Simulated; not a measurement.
# Os4K4F24, a composed functional: a self-consistent calculation at fixed positions

Program: an electronic-structure code (development build), plane waves with its own PAW datasets. The cell is a slab in vacuum. It was generated, and needn't be a real material.

## Input

Lengths are in Å, energies in eV and positions fractional. Keys for the starting density, mixing and convergence are left out.

```yaml
crystal:
  lattice:
    - [5.066632, 0.0, 0.0]
    - [-0.107202, 4.988682, 0.0]
    - [0.0, 0.0, 35.14723116]
  atoms:
    - { symbol: Os, position: [0.99431, 0.993931, 0.38440565] }
    - { symbol: Os, position: [0.006703, 0.976721, 0.65430457] }
    - { symbol: Os, position: [0.997682, 0.036835, 0.24488741] }
    - { symbol: Os, position: [0.978961, 0.991829, 0.51769735] }
    - { symbol: K, position: [0.494763, 0.471381, 0.32021879] }
    - { symbol: K, position: [0.496183, 0.486857, 0.59221541] }
    - { symbol: K, position: [0.510988, 0.514391, 0.44958734] }
    - { symbol: K, position: [0.495194, 0.47793, 0.72145777] }
    - { symbol: F, position: [0.290954, 0.697881, 0.38129756] }
    - { symbol: F, position: [0.291047, 0.716735, 0.65480242] }
    - { symbol: F, position: [0.709167, 0.682723, 0.24963511] }
    - { symbol: F, position: [0.696014, 0.760323, 0.51783305] }
    - { symbol: F, position: [0.693402, 0.293479, 0.38326821] }
    - { symbol: F, position: [0.704631, 0.317518, 0.65979472] }
    - { symbol: F, position: [0.279148, 0.320071, 0.24183982] }
    - { symbol: F, position: [0.284452, 0.278273, 0.52297228] }
    - { symbol: F, position: [0.308532, 0.109662, 0.34577322] }
    - { symbol: F, position: [0.283968, 0.15426, 0.61679921] }
    - { symbol: F, position: [0.105797, 0.724076, 0.28963229] }
    - { symbol: F, position: [0.149799, 0.755985, 0.55610679] }
    - { symbol: F, position: [0.731539, 0.840237, 0.34793402] }
    - { symbol: F, position: [0.694076, 0.857173, 0.61652263] }
    - { symbol: F, position: [0.832624, 0.270442, 0.28230893] }
    - { symbol: F, position: [0.876953, 0.254499, 0.56104291] }
    - { symbol: F, position: [0.687849, 0.137028, 0.48427848] }
    - { symbol: F, position: [0.725553, 0.085527, 0.75816018] }
    - { symbol: F, position: [0.83956, 0.692454, 0.42752994] }
    - { symbol: F, position: [0.853405, 0.700022, 0.68929995] }
    - { symbol: F, position: [0.248737, 0.881245, 0.47826974] }
    - { symbol: F, position: [0.27044, 0.835596, 0.74990249] }
    - { symbol: F, position: [0.114262, 0.304439, 0.4232628] }
    - { symbol: F, position: [0.142533, 0.278947, 0.69420323] }
kpoints:
  mp_grid: { grid: [4, 4, 1], shift: [0.0, 0.0, 0.0] }
magnetization:
  spin_polarized: false
scf:
  occupations: { method: fermi_dirac }
  lower_state_search: "off"
hamiltonian:
  pseudopotentials: { kind: paw }
  xc:
    exchange: { pbe: { weight: 1.0, kappa: 0.842, mu: 0.196 } }
    correlation: pbe
efield:
  axis: 3
  dipole_correction: true
basis:
  ecutwfc: 420
```

## Result

- Free energy: -70856.5031 eV per cell, -2214.2657 eV per atom (its zero depends on the PAW datasets)
- Energy extrapolated to zero smearing: -70855.6872 eV per cell
- Valence electrons: 268
- k-points at the start of the run: 10
- Spin: not polarised

Electrons near each atom are the smooth valence density's integral over a sphere (radii in Å: Os 1.40, K 1.40, F 0.96). The spheres may overlap, only waves up to 11 Å⁻¹ are summed, and the values aren't ionic charges.

| Atom | Electrons |
|---|---|
| Os 1 | 14.19 |
| Os 2 | 14.32 |
| Os 3 | 14.29 |
| Os 4 | 14.86 |
| K 5 | 7.97 |
| K 6 | 8.02 |
| K 7 | 8.08 |
| K 8 | 7.95 |
| F 9 | 6.59 |
| F 10 | 6.63 |
| F 11 | 6.56 |
| F 12 | 6.72 |
| F 13 | 6.59 |
| F 14 | 6.57 |
| F 15 | 6.61 |
| F 16 | 6.61 |
| F 17 | 6.61 |
| F 18 | 6.63 |
| F 19 | 6.54 |
| F 20 | 6.63 |
| F 21 | 6.63 |
| F 22 | 6.60 |
| F 23 | 6.63 |
| F 24 | 6.60 |
| F 25 | 6.64 |
| F 26 | 6.38 |
| F 27 | 6.62 |
| F 28 | 6.61 |
| F 29 | 6.61 |
| F 30 | 6.42 |
| F 31 | 6.59 |
| F 32 | 6.57 |

Long-wave Fourier components of the smooth valence density, as its integral over the cell times exp(-iG·r), in electrons:

| h k l | d, Å | Re | Im |
|---|---|---|---|
| 0 0 1 | 35.147 | -155 | -10.3 |
| 0 0 2 | 17.574 | -20.1 | -3.85 |
| 0 0 3 | 11.716 | 44.7 | 10.0 |
| 0 0 4 | 8.787 | 15.8 | 10.3 |
| 0 0 5 | 7.029 | -15.6 | -14.7 |
| 0 0 6 | 5.858 | -7.69 | -17.4 |
| 1 0 0 | 5.066 | 29.7 | 2.92 |
| 0 0 7 | 5.021 | -22.1 | 39.6 |
| 1 0 1 | 5.014 | -13.0 | -13.6 |
| 1 0 -1 | 5.014 | -19.5 | 10.3 |
| 0 1 0 | 4.989 | 31.7 | 0.72 |
| 0 1 1 | 4.939 | -23.5 | -2.28 |
| 0 1 -1 | 4.939 | -15.0 | -3.14 |
| 1 0 2 | 4.867 | -6.10 | -3.02 |

This state isn't known to be the ground state.
